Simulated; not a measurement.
# TiLi2Ru, r2SCAN: a self-consistent calculation at fixed positions

Program: an electronic-structure code (development build), plane waves with its own PAW datasets. The cell is a known structure type with other elements put in, then strained and with its atoms displaced. It was generated, and needn't be a real material.

## Input

Lengths are in Å, energies in eV and positions fractional. Keys for the starting density, mixing and convergence are left out.

```yaml
crystal:
  lattice:
    - [0.023302, 2.937438, 2.949927]
    - [2.991956, 0.021881, 2.951348]
    - [2.979267, 2.926169, 0.034571]
  atoms:
    - { symbol: Ti, position: [0.975813, 0.021428, 0.986707] }
    - { symbol: Li, position: [0.231506, 0.24394, 0.259566] }
    - { symbol: Li, position: [0.767022, 0.737481, 0.740841] }
    - { symbol: Ru, position: [0.49217, 0.509393, 0.479536] }
kpoints:
  mp_grid: { grid: [5, 5, 5], shift: [0.5, 0.5, 0.5] }
magnetization:
  spin_polarized: false
scf:
  occupations: { method: fermi_dirac }
  lower_state_search: "off"
hamiltonian:
  pseudopotentials: { kind: paw }
  xc: r2scan
basis:
  ecutwfc: 500
```

## Result

- Free energy: -8803.9457 eV per cell, -2200.9864 eV per atom (its zero depends on the PAW datasets)
- Energy extrapolated to zero smearing: -8803.9020 eV per cell
- Valence electrons: 34
- k-points at the start of the run: 63
- Spin: not polarised

Electrons near each atom are the smooth valence density's integral over a sphere (radii in Å: Ti 1.40, Li 1.40, Ru 1.40). The spheres may overlap, only waves up to 11 Å⁻¹ are summed, and the values aren't ionic charges.

| Atom | Electrons |
|---|---|
| Ti 1 | 10.78 |
| Li 2 | 3.55 |
| Li 3 | 3.56 |
| Ru 4 | 15.15 |

Long-wave Fourier components of the smooth valence density, as its integral over the cell times exp(-iG·r), in electrons:

| h k l | d, Å | Re | Im |
|---|---|---|---|
| 1 1 1 | 3.428 | -2.97 | -0.49 |
| 0 1 0 | 3.394 | -2.98 | -0.44 |
| 1 0 0 | 3.393 | -2.45 | 0.69 |
| 0 0 1 | 3.375 | -3.00 | -0.73 |
| 0 1 1 | 2.974 | 12.9 | 0.09 |
| 1 1 0 | 2.933 | 12.8 | -0.21 |
| 1 0 1 | 2.921 | 12.4 | 3.30 |
| 1 2 1 | 2.101 | 14.3 | 0.56 |
| 1 1 2 | 2.087 | 14.0 | 2.62 |
| 2 1 1 | 2.081 | 13.9 | 2.48 |
| 1 -1 0 | 2.080 | 13.9 | 1.93 |
| 1 0 -1 | 2.076 | 14.1 | -0.12 |
| 0 1 -1 | 2.058 | 13.8 | -2.02 |
| 1 2 2 | 1.798 | -0.59 | -0.67 |

This state isn't known to be the ground state.
